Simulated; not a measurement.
# LiBa2OsO6, PBE: a self-consistent calculation at fixed positions

Program: an electronic-structure code (development build), plane waves with its own PAW datasets. The cell is disordered. It was generated, and needn't be a real material.

## Input

Lengths are in Å, energies in eV and positions fractional. Keys for the starting density, mixing and convergence are left out.

```yaml
crystal:
  lattice:
    - [5.031982, 0.723854, -0.998564]
    - [-0.481201, 4.906998, -0.567926]
    - [0.233443, -0.124269, 5.675481]
  atoms:
    - { symbol: Li, position: [0.584601, 0.987115, 0.024162] }
    - { symbol: Ba, position: [0.969066, 0.583981, 0.204652] }
    - { symbol: Ba, position: [0.397344, 0.233586, 0.586275] }
    - { symbol: Os, position: [0.09563, 0.041018, 0.949199] }
    - { symbol: O, position: [0.006698, 0.930729, 0.577544] }
    - { symbol: O, position: [0.476417, 0.713555, 0.48859] }
    - { symbol: O, position: [0.673676, 0.633937, 0.801748] }
    - { symbol: O, position: [0.786908, 0.058696, 0.368206] }
    - { symbol: O, position: [0.902358, 0.255291, 0.644474] }
    - { symbol: O, position: [0.971385, 0.669821, 0.730813] }
kpoints:
  mp_grid: { grid: [4, 4, 3], shift: [0.0, 0.5, 0.5] }
magnetization:
  spin_polarized: false
scf:
  occupations: { method: fermi_dirac }
  lower_state_search: "off"
hamiltonian:
  pseudopotentials: { kind: paw }
  xc: pbe
basis:
  ecutwfc: 420
```

## Result

- Free energy: -26875.0071 eV per cell, -2687.5007 eV per atom (its zero depends on the PAW datasets)
- Energy extrapolated to zero smearing: -26874.8784 eV per cell
- Valence electrons: 75
- k-points at the start of the run: 24
- Spin: not polarised

Electrons near each atom are the smooth valence density's integral over a sphere (radii in Å: Li 1.40, Ba 1.40, Os 1.40, O 0.95). The spheres may overlap, only waves up to 11 Å⁻¹ are summed, and the values aren't ionic charges.

| Atom | Electrons |
|---|---|
| Li 1 | 3.11 |
| Ba 2 | 7.51 |
| Ba 3 | 7.54 |
| Os 4 | 14.81 |
| O 5 | 5.61 |
| O 6 | 5.43 |
| O 7 | 5.45 |
| O 8 | 5.53 |
| O 9 | 5.51 |
| O 10 | 5.48 |

Long-wave Fourier components of the smooth valence density, as its integral over the cell times exp(-iG·r), in electrons:

| h k l | d, Å | Re | Im |
|---|---|---|---|
| 0 0 1 | 5.564 | -5.32 | 13.7 |
| 1 0 0 | 5.112 | 17.9 | 4.15 |
| 0 1 0 | 4.909 | 12.2 | 2.68 |
| 1 0 -1 | 4.078 | 7.30 | -8.59 |
| 0 1 -1 | 3.948 | 3.99 | 0.06 |
| 1 1 0 | 3.624 | 4.34 | -5.98 |
| 1 0 1 | 3.514 | 8.04 | -0.50 |
| 1 -1 0 | 3.464 | 11.1 | -3.43 |
| 0 1 1 | 3.462 | 3.66 | 0.21 |
| 1 1 -1 | 3.363 | -10.9 | -9.88 |
| 1 -1 -1 | 2.950 | -3.00 | -16.3 |
| 1 -1 1 | 2.930 | 11.3 | 1.35 |
| 1 1 1 | 2.790 | 3.33 | -4.90 |
| 0 0 2 | 2.782 | 5.34 | -0.67 |

This state isn't known to be the ground state.
